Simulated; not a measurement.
# Fe2S4Cs4, PBE +U: a self-consistent calculation at fixed positions

Program: an electronic-structure code (development build), plane waves with its own PAW datasets. The cell is a known structure type with other elements put in, at an estimated volume. It was generated, and needn't be a real material.

## Input

Lengths are in Å, energies in eV and positions fractional. Keys for the starting density, mixing and convergence are left out.

```yaml
crystal:
  lattice:
    - [0.0, 0.0, 6.47466153]
    - [7.26369218, 0.0, 0.0]
    - [3.63184609, 6.62031323, -3.23733126]
  atoms:
    - { symbol: Fe, position: [0.25, 0.0, 0.0] }
    - { symbol: Fe, position: [0.75, 0.0, 0.0] }
    - { symbol: S, position: [0.8965, 0.2988, 0.793] }
    - { symbol: S, position: [0.1035, 0.7012, 0.207] }
    - { symbol: S, position: [0.6035, 0.0918, 0.207] }
    - { symbol: S, position: [0.3965, 0.9082, 0.793] }
    - { symbol: Cs, position: [0.1478, 0.1972, 0.2956] }
    - { symbol: Cs, position: [0.8522, 0.8028, 0.7044] }
    - { symbol: Cs, position: [0.3522, 0.4928, 0.7044] }
    - { symbol: Cs, position: [0.6478, 0.5072, 0.2956] }
kpoints:
  mp_grid: { grid: [3, 3, 3], shift: [0.0, 0.0, 0.0] }
magnetization:
  spin_polarized: true
scf:
  occupations: { method: fermi_dirac }
hamiltonian:
  pseudopotentials: { kind: paw }
  xc: pbe
  hubbard:
    projectors: all-electron-ortho-atomic
    sites: [{ species: Fe, l: d, u_eff: 3.63 }]
    double_counting: amf
basis:
  ecutwfc: 420
```

## Result

- Free energy: -35262.8890 eV per cell, -3526.2889 eV per atom (its zero depends on the PAW datasets)
- Energy extrapolated to zero smearing: -35262.8890 eV per cell
- Valence electrons: 92
- k-points at the start of the run: 14 (the crystal's symmetry wasn't imposed)
- Spin: collinear, with every site's spin moment under 0.01 μB

Electrons near each atom are the smooth valence density's integral over a sphere (radii in Å: Fe 1.40, S 1.32, Cs 1.40). The spheres may overlap, only waves up to 11 Å⁻¹ are summed, and the values aren't ionic charges.

| Atom | Electrons |
|---|---|
| Fe 1 | 15.01 |
| Fe 2 | 15.01 |
| S 3 | 5.30 |
| S 4 | 5.30 |
| S 5 | 5.30 |
| S 6 | 5.30 |
| Cs 7 | 6.71 |
| Cs 8 | 6.71 |
| Cs 9 | 6.71 |
| Cs 10 | 6.71 |

Long-wave Fourier components of the smooth valence density, as its integral over the cell times exp(-iG·r), in electrons:

| h k l | d, Å | Re | Im |
|---|---|---|---|
| 0 0 1 | 6.620 | 27.1 | 0.00 |
| 0 1 0 | 6.368 | 25.5 | 0.00 |
| 0 1 1 | 6.368 | 25.5 | 0.00 |
| 1 1 -1 | 3.904 | 0.41 | 0.00 |
| 1 -1 -2 | 3.904 | -0.41 | 0.00 |
| 1 1 1 | 3.904 | -0.41 | 0.00 |
| 1 -1 0 | 3.904 | 0.41 | 0.00 |
| 0 1 2 | 3.772 | 32.4 | 0.00 |
| 0 1 -1 | 3.772 | 32.4 | 0.00 |
| 0 2 1 | 3.632 | 7.58 | 0.00 |
| 0 0 2 | 3.310 | 0.90 | 0.00 |
| 2 0 -1 | 3.237 | 2.62 | 0.00 |
| 0 2 0 | 3.184 | 22.1 | 0.00 |
| 0 2 2 | 3.184 | 22.1 | 0.00 |

This state isn't known to be the ground state.
